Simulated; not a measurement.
# AgFBr, r2SCAN: a self-consistent calculation at fixed positions

Program: an electronic-structure code (development build), plane waves with its own PAW datasets. The system is an isolated atom, molecule or cluster in a periodic box.

## Input

Lengths are in Å, energies in eV and positions fractional. Keys for the starting density, mixing and convergence are left out.

```yaml
crystal:
  lattice:
    - [13.959884, 0.0, 0.0]
    - [0.0, 13.959884, 0.0]
    - [0.0, 0.0, 13.959884]
  atoms:
    - { symbol: Ag, position: [0.5, 0.5, 0.5] }
    - { symbol: F, position: [0.611173909, 0.5, 0.577124733] }
    - { symbol: Br, position: [0.355727546, 0.5, 0.600086205] }
kpoints:
  mp_grid: { grid: [1, 1, 1], shift: [0.0, 0.0, 0.0] }
magnetization:
  spin_polarized: false
scf:
  occupations: { method: gaussian, width: 0.0871 }
  lower_state_search: "off"
hamiltonian:
  pseudopotentials: { kind: paw }
  xc: r2scan
total_charge: -1
basis:
  ecutwfc: 500
```

## Result

- Free energy: -11208.1793 eV per cell, -3736.0598 eV per atom (its zero depends on the PAW datasets)
- Energy extrapolated to zero smearing: -11208.1793 eV per cell
- Valence electrons: 34
- k-points at the start of the run: 1
- Spin: not polarised

Electrons near each atom are the smooth valence density's integral over a sphere (radii in Å: Ag 1.40, F 0.96, Br 1.40). The spheres may overlap, only waves up to 11 Å⁻¹ are summed, and the values aren't ionic charges.

| Atom | Electrons |
|---|---|
| Ag 1 | 18.25 |
| F 2 | 6.74 |
| Br 3 | 6.12 |

Long-wave Fourier components of the smooth valence density, as its integral over the cell times exp(-iG·r), in electrons:

| h k l | d, Å | Re | Im |
|---|---|---|---|
| 0 0 1 | 13.960 | -30.9 | 7.70 |
| 0 1 0 | 13.960 | -33.1 | 0.00 |
| 1 0 0 | 13.960 | -28.6 | -0.96 |
| 0 1 1 | 9.871 | 30.1 | -7.45 |
| 0 1 -1 | 9.871 | 30.1 | 7.45 |
| 1 0 1 | 9.871 | 27.4 | -4.81 |
| 1 0 -1 | 9.871 | 25.4 | 5.36 |
| 1 1 0 | 9.871 | 27.9 | 0.76 |
| 1 -1 0 | 9.871 | 27.9 | 0.76 |
| 1 1 1 | 8.060 | -26.7 | 4.80 |
| 1 1 -1 | 8.060 | -24.9 | -5.06 |
| 1 -1 1 | 8.060 | -26.7 | 4.80 |
| 1 -1 -1 | 8.060 | -24.9 | -5.06 |
| 0 0 2 | 6.980 | 23.3 | -11.8 |

This state isn't known to be the ground state.
